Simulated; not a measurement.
# HfLi2F6, PBE: a self-consistent calculation at fixed positions

Program: an electronic-structure code (development build), plane waves with its own PAW datasets. The cell matches entry 4331655 of the Crystallography Open Database, at 1.038 times its volume per atom.

## Input

Lengths are in Å, energies in eV and positions fractional. Keys for the starting density, mixing and convergence are left out.

```yaml
crystal:
  lattice:
    - [2.518155, 4.36157, 0.0]
    - [-2.518155, 4.36157, 0.0]
    - [0.0, 0.0, 4.702332]
  atoms:
    - { symbol: Hf, position: [0.0, 0.0, 0.0] }
    - { symbol: Li, position: [0.3333, 0.3334, 0.5] }
    - { symbol: Li, position: [0.6667, 0.6666, 0.5] }
    - { symbol: F, position: [0.0, 0.3278, 0.2554] }
    - { symbol: F, position: [0.6722, 0.0, 0.2554] }
    - { symbol: F, position: [0.3278, 0.6722, 0.2554] }
    - { symbol: F, position: [0.6722, 0.3278, 0.7446] }
    - { symbol: F, position: [0.3278, 0.0, 0.7446] }
    - { symbol: F, position: [0.0, 0.6722, 0.7446] }
kpoints:
  mp_grid: { grid: [4, 4, 4], shift: [0.0, 0.0, 0.0] }
magnetization:
  spin_polarized: false
scf:
  occupations: { method: fermi_dirac }
  lower_state_search: "off"
hamiltonian:
  pseudopotentials: { kind: paw }
  xc: pbe
basis:
  ecutwfc: 420
```

## Result

- Free energy: -20995.2219 eV per cell, -2332.8024 eV per atom (its zero depends on the PAW datasets)
- Energy extrapolated to zero smearing: -20995.2219 eV per cell
- Valence electrons: 74
- k-points at the start of the run: 24
- Spin: not polarised

Electrons near each atom are the smooth valence density's integral over a sphere (radii in Å: Hf 1.40, Li 1.40, F 0.96). The spheres may overlap, only waves up to 11 Å⁻¹ are summed, and the values aren't ionic charges.

| Atom | Electrons |
|---|---|
| Hf 1 | 24.24 |
| Li 2 | 3.30 |
| Li 3 | 3.30 |
| F 4 | 6.75 |
| F 5 | 6.75 |
| F 6 | 6.75 |
| F 7 | 6.75 |
| F 8 | 6.75 |
| F 9 | 6.75 |

Long-wave Fourier components of the smooth valence density, as its integral over the cell times exp(-iG·r), in electrons:

| h k l | d, Å | Re | Im |
|---|---|---|---|
| 0 0 1 | 4.702 | 15.4 | 0.00 |
| 0 1 0 | 4.362 | 19.2 | 0.00 |
| 1 0 0 | 4.362 | 19.2 | 0.00 |
| 1 1 0 | 4.362 | 19.2 | 0.00 |
| 0 1 1 | 3.198 | 19.8 | 0.00 |
| 0 1 -1 | 3.198 | 19.8 | 0.00 |
| 1 1 1 | 3.198 | 19.8 | 0.00 |
| 1 1 -1 | 3.198 | 19.8 | 0.00 |
| 1 0 1 | 3.198 | 19.8 | 0.00 |
| 1 0 -1 | 3.198 | 19.8 | 0.00 |
| 1 2 0 | 2.518 | 3.91 | 0.00 |
| 1 -1 0 | 2.518 | 3.91 | 0.00 |
| 2 1 0 | 2.518 | 3.91 | 0.00 |
| 0 0 2 | 2.351 | -10.3 | 0.00 |

This state isn't known to be the ground state.
